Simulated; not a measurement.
# B4Mo10Si2, PBE: a self-consistent calculation at fixed positions

Program: an electronic-structure code (development build), plane waves with its own PAW datasets. The cell is a known structure type with other elements put in, then strained and with its atoms displaced. It was generated, and needn't be a real material.

## Input

Lengths are in Å, energies in eV and positions fractional. Keys for the starting density, mixing and convergence are left out.

```yaml
crystal:
  lattice:
    - [-0.061595, 6.216789, -0.033259]
    - [5.99987, -0.061595, -0.033552]
    - [3.000292, 3.10848, -5.830684]
  atoms:
    - { symbol: B, position: [0.837974, 0.359297, 0.04567] }
    - { symbol: B, position: [0.319471, 0.141996, 0.026279] }
    - { symbol: B, position: [0.184074, 0.625816, 0.994276] }
    - { symbol: B, position: [0.640359, 0.91783, 0.999825] }
    - { symbol: Mo, position: [0.017559, 0.02666, 0.969451] }
    - { symbol: Mo, position: [0.477141, 0.439127, 0.018062] }
    - { symbol: Mo, position: [0.800053, 0.320923, 0.722868] }
    - { symbol: Mo, position: [0.321806, 0.492834, 0.718718] }
    - { symbol: Mo, position: [0.502466, 0.949485, 0.716357] }
    - { symbol: Mo, position: [0.981031, 0.840709, 0.668361] }
    - { symbol: Mo, position: [0.643689, 0.490396, 0.325919] }
    - { symbol: Mo, position: [0.131708, 0.688746, 0.303709] }
    - { symbol: Mo, position: [0.044272, 0.203332, 0.275756] }
    - { symbol: Mo, position: [0.507747, 0.003269, 0.31994] }
    - { symbol: Si, position: [0.207739, 0.219624, 0.554982] }
    - { symbol: Si, position: [0.774564, 0.802036, 0.477554] }
kpoints:
  mp_grid: { grid: [4, 4, 3], shift: [0.0, 0.5, 0.5] }
magnetization:
  spin_polarized: false
scf:
  occupations: { method: fermi_dirac }
  lower_state_search: "off"
hamiltonian:
  pseudopotentials: { kind: paw }
  xc: pbe
basis:
  ecutwfc: 420
```

## Result

- Free energy: -51454.2612 eV per cell, -3215.8913 eV per atom (its zero depends on the PAW datasets)
- Energy extrapolated to zero smearing: -51454.0861 eV per cell
- Valence electrons: 160
- k-points at the start of the run: 24
- Spin: not polarised

Electrons near each atom are the smooth valence density's integral over a sphere (radii in Å: B 1.15, Mo 1.40, Si 1.40). The spheres may overlap, only waves up to 11 Å⁻¹ are summed, and the values aren't ionic charges.

| Atom | Electrons |
|---|---|
| B 1 | 2.77 |
| B 2 | 3.30 |
| B 3 | 2.99 |
| B 4 | 2.72 |
| Mo 5 | 12.96 |
| Mo 6 | 13.30 |
| Mo 7 | 12.82 |
| Mo 8 | 12.82 |
| Mo 9 | 12.82 |
| Mo 10 | 12.92 |
| Mo 11 | 12.57 |
| Mo 12 | 12.78 |
| Mo 13 | 13.17 |
| Mo 14 | 12.77 |
| Si 15 | 4.22 |
| Si 16 | 4.53 |

Long-wave Fourier components of the smooth valence density, as its integral over the cell times exp(-iG·r), in electrons:

| h k l | d, Å | Re | Im |
|---|---|---|---|
| 0 0 1 | 5.797 | -1.50 | 1.56 |
| 1 0 1 | 5.503 | -3.55 | -6.03 |
| 1 0 0 | 5.453 | -0.40 | -3.26 |
| 0 1 1 | 5.352 | -4.00 | -7.82 |
| 0 1 0 | 5.304 | 2.17 | -5.99 |
| 1 -1 0 | 4.361 | 4.43 | -0.65 |
| 1 1 1 | 4.273 | 3.38 | 5.02 |
| 1 -1 -1 | 3.486 | 20.6 | 2.92 |
| 1 -1 1 | 3.484 | 8.75 | 3.27 |
| 1 1 2 | 3.465 | 16.2 | 4.27 |
| 1 1 0 | 3.415 | 17.5 | 2.77 |
| 1 0 2 | 3.298 | -0.94 | -3.60 |
| 1 0 -1 | 3.266 | 2.25 | -3.26 |
| 0 1 2 | 3.265 | 2.36 | -0.39 |

This state isn't known to be the ground state.
